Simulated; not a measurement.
# RbSbCs2F6, BLYP: a self-consistent calculation at fixed positions

Program: an electronic-structure code (development build), plane waves with its own PAW datasets. The cell is a known structure type with other elements put in, at an estimated volume, with no exact symmetry. It was generated, and needn't be a real material.

## Input

Lengths are in Å, energies in eV and positions fractional. Keys for the starting density, mixing and convergence are left out.

```yaml
crystal:
  lattice:
    - [-0.01201767, 4.59382574, 4.50279394]
    - [4.58932234, -0.08577022, 4.57654649]
    - [4.56964333, 4.64790027, -0.06609121]
  atoms:
    - { symbol: Rb, position: [0.52452, 0.469431, 0.505818] }
    - { symbol: Sb, position: [0.978756, 0.015965, 0.005585] }
    - { symbol: Cs, position: [0.258766, 0.238512, 0.261318] }
    - { symbol: Cs, position: [0.762625, 0.752897, 0.741561] }
    - { symbol: F, position: [0.767631, 0.246303, 0.232246] }
    - { symbol: F, position: [0.205005, 0.768418, 0.234453] }
    - { symbol: F, position: [0.21703, 0.768227, 0.776463] }
    - { symbol: F, position: [0.772176, 0.228667, 0.783919] }
    - { symbol: F, position: [0.228041, 0.235303, 0.766419] }
    - { symbol: F, position: [0.767649, 0.766502, 0.235769] }
kpoints:
  mp_grid: { grid: [4, 4, 4], shift: [0.5, 0.5, 0.5] }
magnetization:
  spin_polarized: false
scf:
  occupations: { method: fermi_dirac }
  lower_state_search: "off"
hamiltonian:
  pseudopotentials: { kind: paw }
  xc: blyp
basis:
  ecutwfc: 420
```

## Result

- Free energy: -26032.5515 eV per cell, -2603.2551 eV per atom (its zero depends on the PAW datasets)
- Energy extrapolated to zero smearing: -26032.5515 eV per cell
- Valence electrons: 84
- k-points at the start of the run: 32
- Spin: not polarised

Electrons near each atom are the smooth valence density's integral over a sphere (radii in Å: Rb 1.40, Sb 1.40, Cs 1.40, F 0.96). The spheres may overlap, only waves up to 11 Å⁻¹ are summed, and the values aren't ionic charges.

| Atom | Electrons |
|---|---|
| Rb 1 | 7.64 |
| Sb 2 | 13.27 |
| Cs 3 | 6.69 |
| Cs 4 | 6.69 |
| F 5 | 6.75 |
| F 6 | 6.71 |
| F 7 | 6.70 |
| F 8 | 6.76 |
| F 9 | 6.73 |
| F 10 | 6.73 |

Long-wave Fourier components of the smooth valence density, as its integral over the cell times exp(-iG·r), in electrons:

| h k l | d, Å | Re | Im |
|---|---|---|---|
| 0 1 0 | 5.388 | 9.70 | -2.43 |
| 0 0 1 | 5.357 | 9.62 | -0.35 |
| 1 0 0 | 5.275 | 11.8 | 2.83 |
| 1 1 1 | 5.257 | 10.7 | 0.00 |
| 1 0 1 | 4.662 | 20.5 | 0.92 |
| 0 1 1 | 4.585 | 19.8 | -0.63 |
| 1 1 0 | 4.571 | 19.9 | 2.01 |
| 0 1 -1 | 3.314 | 10.3 | -0.25 |
| 1 -1 0 | 3.280 | 10.0 | -1.61 |
| 1 1 2 | 3.258 | 10.5 | -0.05 |
| 1 2 1 | 3.240 | 9.52 | 1.00 |
| 1 0 -1 | 3.235 | 9.83 | 1.05 |
| 2 1 1 | 3.216 | 10.5 | -1.17 |
| 1 -1 1 | 2.832 | 0.77 | 3.23 |

This state isn't known to be the ground state.
